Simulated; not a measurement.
# Fe2Li2As2, HSE06: a self-consistent calculation at fixed positions

Program: an electronic-structure code (development build), plane waves with its own PAW datasets. The cell matches entry 9008326 of the Crystallography Open Database, at 0.971 times its volume per atom.

## Input

Lengths are in Å, energies in eV and positions fractional. Keys for the starting density, mixing and convergence are left out.

```yaml
crystal:
  lattice:
    - [3.73911874, 0.0, 0.0]
    - [0.0, 3.73911874, 0.0]
    - [0.0, 0.0, 6.28698752]
  atoms:
    - { symbol: Fe, position: [0.0, 0.0, 0.0], spin: 4.0 }
    - { symbol: Fe, position: [0.5, 0.5, 0.0], spin: -4.0 }
    - { symbol: Li, position: [0.5, 0.0, 0.76] }
    - { symbol: Li, position: [0.0, 0.5, 0.24] }
    - { symbol: As, position: [0.5, 0.0, 0.24] }
    - { symbol: As, position: [0.0, 0.5, 0.76] }
kpoints:
  mp_grid: { grid: [5, 5, 3], shift: [0, 0, 0] }
magnetization:
  spin_polarized: true
scf:
  occupations: { method: cold, width: 0.2061 }
hamiltonian:
  pseudopotentials: { kind: paw }
  xc: hse06
basis:
  ecutwfc: 420
```

## Result

- Free energy: -19083.1230 eV per cell, -3180.5205 eV per atom (its zero depends on the PAW datasets)
- Energy extrapolated to zero smearing: -19083.1296 eV per cell
- Valence electrons: 68
- k-points at the start of the run: 12
- Spin: collinear
- Total spin moment of the cell: about 0.0 μB

Electrons near each atom are the smooth valence density's integral over a sphere (radii in Å: Fe 1.40, Li 1.40, As 1.40). The spheres may overlap, only waves up to 11 Å⁻¹ are summed, and the values aren't ionic charges. The spin moments are the program's own, from other spheres that don't overlap.

| Atom | Electrons | Spin moment, μB |
|---|---|---|
| Fe 1 | 16.08 | 2.77 |
| Fe 2 | 16.08 | -2.77 |
| Li 3 | 3.28 | 0.00 |
| Li 4 | 3.28 | 0.00 |
| As 5 | 14.41 | 0.00 |
| As 6 | 14.41 | 0.00 |

Long-wave Fourier components of the smooth valence density, as its integral over the cell times exp(-iG·r), in electrons:

| h k l | d, Å | Re | Im |
|---|---|---|---|
| 0 0 1 | 6.287 | 31.3 | 0.00 |
| 0 1 1 | 3.214 | 0.00 | -17.1 |
| 0 1 -1 | 3.214 | 0.00 | 17.1 |
| 1 0 1 | 3.214 | 0.00 | 17.1 |
| 1 0 -1 | 3.214 | 0.00 | -17.1 |
| 0 0 2 | 3.143 | -1.00 | 0.00 |
| 1 1 0 | 2.644 | -0.72 | 0.00 |
| 1 -1 0 | 2.644 | -0.72 | 0.00 |
| 1 1 1 | 2.437 | 18.6 | 0.00 |
| 1 1 -1 | 2.437 | 18.6 | 0.00 |
| 1 -1 1 | 2.437 | 18.6 | 0.00 |
| 1 -1 -1 | 2.437 | 18.6 | 0.00 |
| 0 1 2 | 2.406 | 0.00 | -1.63 |
| 0 1 -2 | 2.406 | 0.00 | 1.63 |

This state isn't known to be the ground state.
